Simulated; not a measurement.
# BaKC2O6, a composed functional: a self-consistent calculation at fixed positions

Program: an electronic-structure code (development build), plane waves with its own PAW datasets. The cell is a known structure type with other elements put in, at an estimated volume. It was generated, and needn't be a real material.

## Input

Lengths are in Å, energies in eV and positions fractional. Keys for the starting density, mixing and convergence are left out.

```yaml
crystal:
  lattice:
    - [5.248021, 0.0, 0.0]
    - [-2.62401, 4.54492, 0.0]
    - [0.0, -3.029943, 5.841584]
  atoms:
    - { symbol: Ba, position: [0.0, 0.0, 0.0] }
    - { symbol: K, position: [0.5, 0.0, 0.5] }
    - { symbol: C, position: [0.2392, 0.4784, 0.7176] }
    - { symbol: C, position: [0.7608, 0.5216, 0.2824] }
    - { symbol: O, position: [0.4056, 0.3542, 0.7248] }
    - { symbol: O, position: [0.3706, 0.7762, 0.7248] }
    - { symbol: O, position: [0.9486, 0.3192, 0.7248] }
    - { symbol: O, position: [0.6294, 0.6808, 0.2752] }
    - { symbol: O, position: [0.0514, 0.6458, 0.2752] }
    - { symbol: O, position: [0.5944, 0.2238, 0.2752] }
kpoints:
  mp_grid: { grid: [4, 5, 3], shift: [0.5, 0.0, 0.0] }
magnetization:
  spin_polarized: false
scf:
  occupations: { method: gaussian, width: 0.0564 }
  lower_state_search: "off"
hamiltonian:
  pseudopotentials: { kind: paw }
  xc:
    exchange: { pbe: { weight: 1.0, kappa: 1.084, mu: 0.151 } }
    correlation: pbesol
basis:
  ecutwfc: 420
```

## Result

- Free energy: -11297.2068 eV per cell, -1129.7207 eV per atom (its zero depends on the PAW datasets)
- Energy extrapolated to zero smearing: -11297.2012 eV per cell
- Valence electrons: 63
- k-points at the start of the run: 30
- Spin: not polarised

Electrons near each atom are the smooth valence density's integral over a sphere (radii in Å: Ba 1.40, K 1.40, C 1.06, O 0.95). The spheres may overlap, only waves up to 11 Å⁻¹ are summed, and the values aren't ionic charges.

| Atom | Electrons |
|---|---|
| Ba 1 | 7.27 |
| K 2 | 8.63 |
| C 3 | 5.45 |
| C 4 | 5.45 |
| O 5 | 5.83 |
| O 6 | 5.83 |
| O 7 | 5.83 |
| O 8 | 5.83 |
| O 9 | 5.83 |
| O 10 | 5.83 |

Long-wave Fourier components of the smooth valence density, as its integral over the cell times exp(-iG·r), in electrons:

| h k l | d, Å | Re | Im |
|---|---|---|---|
| 0 0 1 | 5.842 | -7.08 | 0.00 |
| 0 1 -1 | 4.399 | -6.75 | 0.00 |
| 1 -1 0 | 4.399 | -6.75 | 0.00 |
| 1 0 0 | 4.399 | -6.75 | 0.00 |
| 0 1 0 | 4.035 | -2.46 | 0.00 |
| 1 0 -1 | 4.035 | -2.46 | 0.00 |
| 1 -1 1 | 4.035 | -2.46 | 0.00 |
| 0 1 -2 | 3.154 | 22.9 | 0.00 |
| 1 0 1 | 3.154 | 22.9 | 0.00 |
| 1 -1 -1 | 3.154 | 22.9 | 0.00 |
| 0 0 2 | 2.921 | -20.3 | 0.00 |
| 0 1 1 | 2.776 | 6.47 | 0.00 |
| 1 0 -2 | 2.776 | 6.47 | 0.00 |
| 1 -1 2 | 2.776 | 6.47 | 0.00 |

This state isn't known to be the ground state.
